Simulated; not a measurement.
# CoCl2, a composed functional: a self-consistent calculation at fixed positions

Program: an electronic-structure code (development build), plane waves with its own PAW datasets. The cell is a known structure type with other elements put in, then strained and with its atoms displaced. It was generated, and needn't be a real material.

## Input

Lengths are in Å, energies in eV and positions fractional. Keys for the starting density, mixing and convergence are left out.

```yaml
crystal:
  lattice:
    - [-0.007148, -1.918521, 3.047294]
    - [0.900388, -1.519962, -3.000851]
    - [5.166588, 1.737565, 3.091678]
  atoms:
    - { symbol: Co, position: [0.982156, 0.942197, 0.007768], spin: 3.0 }
    - { symbol: Cl, position: [0.720322, 0.263261, 0.778193] }
    - { symbol: Cl, position: [0.257868, 0.707643, 0.221076] }
kpoints:
  mp_grid: { grid: [6, 6, 3], shift: [0, 0, 0] }
magnetization:
  spin_polarized: true
scf:
  occupations: { method: fermi_dirac }
hamiltonian:
  pseudopotentials: { kind: paw }
  xc:
    exchange: pbe
    correlation: pbe
    exx: { coeff: 0.183, omega: 0.317 }
basis:
  ecutwfc: 420
```

## Result

- Free energy: -7287.4564 eV per cell, -2429.1521 eV per atom (its zero depends on the PAW datasets)
- Energy extrapolated to zero smearing: -7287.4564 eV per cell
- Valence electrons: 31
- k-points at the start of the run: 56
- Spin: collinear
- Total spin moment of the cell: about 3.0 μB

Electrons near each atom are the smooth valence density's integral over a sphere (radii in Å: Co 1.39, Cl 1.28). The spheres may overlap, only waves up to 11 Å⁻¹ are summed, and the values aren't ionic charges. The spin moments are the program's own, from other spheres that don't overlap.

| Atom | Electrons | Spin moment, μB |
|---|---|---|
| Co 1 | 16.28 | 2.56 |
| Cl 2 | 6.32 | 0.12 |
| Cl 3 | 6.31 | 0.13 |

Long-wave Fourier components of the smooth valence density, as its integral over the cell times exp(-iG·r), in electrons:

| h k l | d, Å | Re | Im |
|---|---|---|---|
| 0 0 1 | 5.862 | 17.4 | -0.72 |
| 1 0 0 | 3.100 | 11.7 | 1.35 |
| 1 -1 1 | 3.029 | 12.7 | -3.70 |
| 0 1 0 | 2.934 | 10.2 | 4.25 |
| 0 0 2 | 2.931 | 6.00 | -1.23 |
| 0 1 -1 | 2.917 | 4.47 | 4.34 |
| 1 0 1 | 2.894 | 5.53 | 0.31 |
| 1 -1 0 | 2.869 | 5.49 | -2.90 |
| 1 0 -1 | 2.608 | 16.7 | 2.20 |
| 1 -1 2 | 2.542 | 16.0 | -4.01 |
| 0 1 1 | 2.404 | 14.8 | 3.81 |
| 0 1 -2 | 2.377 | 8.89 | 4.82 |
| 1 -1 -1 | 2.281 | 8.43 | -2.11 |
| 1 0 2 | 2.277 | 9.53 | 0.08 |

This state isn't known to be the ground state.
